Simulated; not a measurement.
# CdCrF6, PBE with spin-orbit coupling: a self-consistent calculation at fixed positions

Program: an electronic-structure code (development build), plane waves with its own PAW datasets. The cell is strained, with displaced atoms. It was generated, and needn't be a real material.

## Input

Lengths are in Å, energies in eV and positions fractional. Keys for the starting density, mixing and convergence are left out.

```yaml
crystal:
  lattice:
    - [2.526242, 4.399112, 0.091903]
    - [-2.555779, 4.416166, 0.08292]
    - [0.018045, -2.846296, 4.595129]
  atoms:
    - { symbol: Cd, position: [0.503603, 0.492804, 0.510083] }
    - { symbol: Cr, position: [0.022631, 0.981251, 0.020755] }
    - { symbol: F, position: [0.204708, 0.64071, 0.755101] }
    - { symbol: F, position: [0.956821, 0.176604, 0.770346] }
    - { symbol: F, position: [0.666951, 0.920233, 0.790707] }
    - { symbol: F, position: [0.76038, 0.385863, 0.212779] }
    - { symbol: F, position: [0.07756, 0.768811, 0.212799] }
    - { symbol: F, position: [0.374306, 0.049757, 0.207013] }
kpoints:
  mp_grid: { grid: [4, 4, 4], shift: [0.5, 0.5, 0.0] }
magnetization:
  noncollinear: true
  spin_orbit: true
scf:
  occupations: { method: fermi_dirac }
hamiltonian:
  pseudopotentials: { kind: paw_fr }
  xc: pbe
basis:
  ecutwfc: 420
```

## Result

- Free energy: -16485.9212 eV per cell, -2060.7401 eV per atom (its zero depends on the PAW datasets)
- Energy extrapolated to zero smearing: -16485.7502 eV per cell
- Valence electrons: 76
- k-points at the start of the run: 32
- Spin: spinor wavefunctions, with every site's spin moment under 0.01 μB

Electrons near each atom are the smooth valence density's integral over a sphere (radii in Å: Cd 1.40, Cr 1.40, F 0.96). The spheres may overlap, only waves up to 11 Å⁻¹ are summed, and the values aren't ionic charges.

| Atom | Electrons |
|---|---|
| Cd 1 | 18.56 |
| Cr 2 | 16.03 |
| F 3 | 6.75 |
| F 4 | 6.72 |
| F 5 | 6.73 |
| F 6 | 6.69 |
| F 7 | 6.79 |
| F 8 | 6.74 |

Long-wave Fourier components of the smooth valence density, as its integral over the cell times exp(-iG·r), in electrons:

| h k l | d, Å | Re | Im |
|---|---|---|---|
| 0 0 1 | 4.651 | 2.05 | -0.02 |
| 0 1 0 | 4.230 | 1.13 | 2.90 |
| 1 0 0 | 4.215 | 1.02 | -1.14 |
| 1 1 -1 | 4.154 | 0.79 | -1.27 |
| 1 1 0 | 3.793 | 29.5 | 1.08 |
| 0 1 -1 | 3.703 | 28.9 | 2.11 |
| 1 0 -1 | 3.677 | 27.2 | -1.67 |
| 1 0 1 | 2.762 | 19.5 | 0.05 |
| 0 1 1 | 2.759 | 21.6 | 1.66 |
| 1 1 -2 | 2.683 | 18.4 | 4.38 |
| 1 2 -1 | 2.550 | 6.82 | 2.12 |
| 1 -1 0 | 2.541 | 8.63 | -3.70 |
| 2 1 -1 | 2.535 | 4.76 | 2.20 |
| 1 1 1 | 2.401 | -8.81 | -0.46 |

A later search on this cell and these settings reached a state 103 meV per atom lower, so the state above isn't the ground state.
